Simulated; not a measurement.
# BGeSc3, a composed functional: a self-consistent calculation at fixed positions

Program: an electronic-structure code (development build), plane waves with its own PAW datasets. The cell is a known structure type with other elements put in, then strained and with its atoms displaced. It was generated, and needn't be a real material.

## Input

Lengths are in Å, energies in eV and positions fractional. Keys for the starting density, mixing and convergence are left out.

```yaml
crystal:
  lattice:
    - [4.240477, -0.033268, -0.000607]
    - [-0.033268, 4.443486, 0.140975]
    - [-0.000607, 0.140975, 4.294937]
  atoms:
    - { symbol: B, position: [0.49563, 0.493062, 0.494405] }
    - { symbol: Ge, position: [0.000367, 0.990462, 0.003093] }
    - { symbol: Sc, position: [0.994903, 0.497799, 0.495367] }
    - { symbol: Sc, position: [0.497416, 0.005735, 0.507345] }
    - { symbol: Sc, position: [0.488965, 0.503741, 0.993612] }
kpoints:
  mp_grid: { grid: [3, 3, 3], shift: [0, 0, 0] }
magnetization:
  spin_polarized: false
scf:
  occupations: { method: gaussian, width: 0.018 }
hamiltonian:
  pseudopotentials: { kind: paw }
  xc:
    exchange: pbe
    correlation: pbe
    exx: { coeff: 0.174, omega: 0.29 }
basis:
  ecutwfc: 420
```

## Result

The hybrid ran on the mesh above. Its free energy and density were then corrected to a 4×4×4 mesh, by adding the change that a PBE run showed between the two meshes.

- Free energy: -10861.1274 eV per cell, -2172.2255 eV per atom (its zero depends on the PAW datasets)
- Valence electrons: 50
- k-points at the start of the run: 14
- Spin: not polarised

Electrons near each atom are the smooth valence density's integral over a sphere (radii in Å: B 1.15, Ge 1.40, Sc 1.40). The spheres may overlap, only waves up to 11 Å⁻¹ are summed, and the values aren't ionic charges.

| Atom | Electrons |
|---|---|
| B 1 | 3.37 |
| Ge 2 | 13.03 |
| Sc 3 | 9.95 |
| Sc 4 | 9.83 |
| Sc 5 | 9.92 |

Long-wave Fourier components of the smooth valence density, as its integral over the cell times exp(-iG·r), in electrons:

| h k l | d, Å | Re | Im |
|---|---|---|---|
| 0 1 0 | 4.436 | 0.98 | 0.36 |
| 0 0 1 | 4.288 | 1.04 | 0.16 |
| 1 0 0 | 4.240 | 1.08 | -0.53 |
| 0 1 1 | 3.188 | 5.29 | 1.27 |
| 1 -1 0 | 3.089 | 5.13 | -0.52 |
| 1 1 0 | 3.042 | 5.11 | 0.82 |
| 1 0 1 | 3.016 | 5.14 | -1.38 |
| 1 0 -1 | 3.014 | 5.06 | 0.35 |
| 0 1 -1 | 2.988 | 5.04 | 1.04 |
| 1 -1 -1 | 2.561 | 23.9 | 0.45 |
| 1 1 1 | 2.535 | 23.7 | 0.72 |
| 1 -1 1 | 2.455 | 23.0 | 0.27 |
| 1 1 -1 | 2.430 | 22.9 | 0.85 |
| 0 2 0 | 2.218 | 22.5 | 0.63 |

This state isn't known to be the ground state.
